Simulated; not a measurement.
# Ni7Ho6, revPBE: a self-consistent calculation at fixed positions

Program: an electronic-structure code (development build), plane waves with its own PAW datasets. The system is an isolated atom, molecule or cluster in a periodic box.

## Input

Lengths are in Å, energies in eV and positions fractional. Keys for the starting density, mixing and convergence are left out.

```yaml
crystal:
  lattice:
    - [13.279363, 0.0, 0.0]
    - [0.0, 13.279363, 0.0]
    - [0.0, 0.0, 13.279363]
  atoms:
    - { symbol: Ni, position: [0.371305018, 0.371305018, 0.5] }
    - { symbol: Ho, position: [0.435652509, 0.435652509, 0.306957528] }
    - { symbol: Ni, position: [0.628694982, 0.628694982, 0.5] }
    - { symbol: Ni, position: [0.628694982, 0.5, 0.371305018] }
    - { symbol: Ni, position: [0.5, 0.5, 0.5] }
    - { symbol: Ni, position: [0.5, 0.628694982, 0.371305018] }
    - { symbol: Ni, position: [0.5, 0.371305018, 0.628694982] }
    - { symbol: Ho, position: [0.564347491, 0.306957528, 0.435652509] }
    - { symbol: Ho, position: [0.693042472, 0.435652509, 0.564347491] }
    - { symbol: Ni, position: [0.371305018, 0.5, 0.628694982] }
    - { symbol: Ho, position: [0.306957528, 0.564347491, 0.435652509] }
    - { symbol: Ho, position: [0.435652509, 0.693042472, 0.564347491] }
    - { symbol: Ho, position: [0.564347491, 0.564347491, 0.693042472] }
kpoints:
  mp_grid: { grid: [1, 1, 1], shift: [0.0, 0.0, 0.0] }
magnetization:
  spin_polarized: false
scf:
  occupations: { method: fermi_dirac }
  lower_state_search: "off"
hamiltonian:
  pseudopotentials: { kind: paw }
  xc: revpbe
basis:
  ecutwfc: 420
```

## Result

- Free energy: -108843.3251 eV per cell, -8372.5635 eV per atom (its zero depends on the PAW datasets)
- Energy extrapolated to zero smearing: -108841.0970 eV per cell
- Valence electrons: 252
- k-points at the start of the run: 1
- Spin: not polarised

Electrons near each atom are the smooth valence density's integral over a sphere (radii in Å: Ni 1.38, Ho 1.40). The spheres may overlap, only waves up to 11 Å⁻¹ are summed, and the values aren't ionic charges.

| Atom | Electrons |
|---|---|
| Ni 1 | 17.52 |
| Ho 2 | 19.08 |
| Ni 3 | 17.52 |
| Ni 4 | 17.52 |
| Ni 5 | 18.02 |
| Ni 6 | 17.52 |
| Ni 7 | 17.52 |
| Ho 8 | 19.08 |
| Ho 9 | 19.08 |
| Ni 10 | 17.52 |
| Ho 11 | 19.08 |
| Ho 12 | 19.08 |
| Ho 13 | 19.08 |

Long-wave Fourier components of the smooth valence density, as its integral over the cell times exp(-iG·r), in electrons:

| h k l | d, Å | Re | Im |
|---|---|---|---|
| 0 0 1 | 13.279 | -192 | 0.00 |
| 0 1 0 | 13.279 | -192 | 0.00 |
| 1 0 0 | 13.279 | -192 | 0.00 |
| 0 1 1 | 9.390 | 137 | 0.00 |
| 0 1 -1 | 9.390 | 146 | 0.00 |
| 1 0 1 | 9.390 | 137 | 0.00 |
| 1 0 -1 | 9.390 | 146 | 0.00 |
| 1 1 0 | 9.390 | 146 | 0.00 |
| 1 -1 0 | 9.390 | 137 | 0.00 |
| 1 1 1 | 7.667 | -95.3 | 0.00 |
| 1 1 -1 | 7.667 | -118 | 0.00 |
| 1 -1 1 | 7.667 | -95.3 | 0.00 |
| 1 -1 -1 | 7.667 | -95.3 | 0.00 |
| 0 0 2 | 6.640 | 71.2 | 0.00 |

This state isn't known to be the ground state.
